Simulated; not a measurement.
# Gd2Au4, a composed functional: a self-consistent calculation at fixed positions

Program: an electronic-structure code (development build), plane waves with its own PAW datasets. The cell is a known structure type with other elements put in, then strained and with its atoms displaced. It was generated, and needn't be a real material.

## Input

Lengths are in Å, energies in eV and positions fractional. Keys for the starting density, mixing and convergence are left out.

```yaml
crystal:
  lattice:
    - [0.197255, 4.197522, 4.085935]
    - [4.221608, 0.207154, 4.076036]
    - [4.361639, 4.327654, 0.067123]
  atoms:
    - { symbol: Gd, position: [0.990417, 0.996156, 0.020818] }
    - { symbol: Gd, position: [0.255841, 0.231673, 0.256105] }
    - { symbol: Au, position: [0.641631, 0.593283, 0.610725] }
    - { symbol: Au, position: [0.129553, 0.625849, 0.609694] }
    - { symbol: Au, position: [0.640146, 0.632845, 0.104325] }
    - { symbol: Au, position: [0.652646, 0.126244, 0.607305] }
kpoints:
  mp_grid: { grid: [4, 4, 4], shift: [0.5, 0.0, 0.5] }
magnetization:
  spin_polarized: false
scf:
  occupations: { method: fermi_dirac }
  lower_state_search: standard
hamiltonian:
  pseudopotentials: { kind: paw }
  xc: { exchange: r2scan, correlation: pbesol }
basis:
  ecutwfc: 500
```

## Result

- Free energy: -71412.7172 eV per cell, -11902.1195 eV per atom (its zero depends on the PAW datasets)
- Energy extrapolated to zero smearing: -71412.6076 eV per cell
- Valence electrons: 112
- k-points at the start of the run: 32
- Spin: not polarised

Electrons near each atom are the smooth valence density's integral over a sphere (radii in Å: Gd 1.40, Au 1.40). The spheres may overlap, only waves up to 11 Å⁻¹ are summed, and the values aren't ionic charges.

| Atom | Electrons |
|---|---|
| Gd 1 | 15.79 |
| Gd 2 | 15.80 |
| Au 3 | 17.86 |
| Au 4 | 17.86 |
| Au 5 | 17.84 |
| Au 6 | 17.88 |

Long-wave Fourier components of the smooth valence density, as the integral over the cell of the density times exp(-iG·r), in electrons:

| h k l | d, Å | Re | Im |
|---|---|---|---|
| 1 1 1 | 4.947 | -11.2 | -6.64 |
| 0 0 1 | 4.840 | -10.5 | 4.32 |
| 1 0 0 | 4.650 | -4.48 | 12.3 |
| 0 1 0 | 4.634 | -7.78 | 6.52 |
| 0 1 1 | 4.183 | 2.79 | -1.89 |
| 1 0 1 | 4.148 | -2.65 | 0.04 |
| 1 1 0 | 4.047 | 2.38 | 0.03 |
| 1 1 2 | 3.071 | 21.6 | -4.09 |
| 1 2 1 | 2.927 | 21.3 | -2.11 |
| 2 1 1 | 2.923 | 20.2 | -5.12 |
| 1 0 -1 | 2.890 | 19.9 | 0.53 |
| 0 1 -1 | 2.871 | 20.2 | 6.58 |
| 1 -1 0 | 2.833 | 19.6 | -2.87 |
| 1 2 2 | 2.584 | 26.7 | -21.3 |

This state isn't known to be the ground state. Spin polarisation was switched off, and a magnetic state may lie much lower.
